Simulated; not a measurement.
# Si2SrPd2, PBE: a self-consistent calculation at fixed positions

Program: an electronic-structure code (development build), plane waves with its own PAW datasets. The cell is disordered. It was generated, and needn't be a real material.

## Input

Lengths are in Å, energies in eV and positions fractional. Keys for the starting density, mixing and convergence are left out.

```yaml
crystal:
  lattice:
    - [5.247694, 0.135645, -0.678521]
    - [0.736576, 4.211197, 0.306547]
    - [-0.370579, -0.799032, 4.617452]
  atoms:
    - { symbol: Si, position: [0.167641, 0.137333, 0.154398] }
    - { symbol: Si, position: [0.868951, 0.534628, 0.934014] }
    - { symbol: Sr, position: [0.548452, 0.065593, 0.671217] }
    - { symbol: Pd, position: [0.427506, 0.587319, 0.135433] }
    - { symbol: Pd, position: [0.058854, 0.747621, 0.474258] }
kpoints:
  mp_grid: { grid: [4, 4, 4], shift: [0.5, 0.0, 0.5] }
magnetization:
  spin_polarized: false
scf:
  occupations: { method: fermi_dirac, width: 0.0702 }
  lower_state_search: "off"
hamiltonian:
  pseudopotentials: { kind: paw }
  xc: pbe
basis:
  ecutwfc: 420
```

## Result

- Free energy: -18762.4512 eV per cell, -3752.4902 eV per atom (its zero depends on the PAW datasets)
- Energy extrapolated to zero smearing: -18762.4337 eV per cell
- Valence electrons: 54
- k-points at the start of the run: 32
- Spin: not polarised

Electrons near each atom are the smooth valence density's integral over a sphere (radii in Å: Si 1.40, Sr 1.40, Pd 1.40). The spheres may overlap, only waves up to 11 Å⁻¹ are summed, and the values aren't ionic charges.

| Atom | Electrons |
|---|---|
| Si 1 | 3.42 |
| Si 2 | 3.33 |
| Sr 3 | 8.21 |
| Pd 4 | 17.31 |
| Pd 5 | 17.22 |

Long-wave Fourier components of the smooth valence density, as its integral over the cell times exp(-iG·r), in electrons:

| h k l | d, Å | Re | Im |
|---|---|---|---|
| 1 0 0 | 5.103 | -3.40 | -10.4 |
| 0 0 1 | 4.585 | -4.65 | -8.49 |
| 0 1 0 | 4.199 | -7.20 | 18.0 |
| 1 0 -1 | 3.792 | -7.64 | -1.53 |
| 1 1 0 | 3.549 | 11.5 | 12.2 |
| 0 1 -1 | 3.218 | -17.2 | -18.0 |
| 1 0 1 | 3.125 | -22.1 | 2.46 |
| 1 1 -1 | 3.119 | 6.85 | -1.66 |
| 1 -1 0 | 3.004 | -2.23 | -2.52 |
| 0 1 1 | 2.988 | -1.65 | 3.27 |
| 1 -1 -1 | 2.585 | 3.83 | 22.1 |
| 1 1 1 | 2.572 | 2.32 | -22.4 |
| 2 0 0 | 2.552 | 16.3 | -0.77 |
| 1 -1 1 | 2.446 | 13.6 | 7.32 |

This state isn't known to be the ground state.
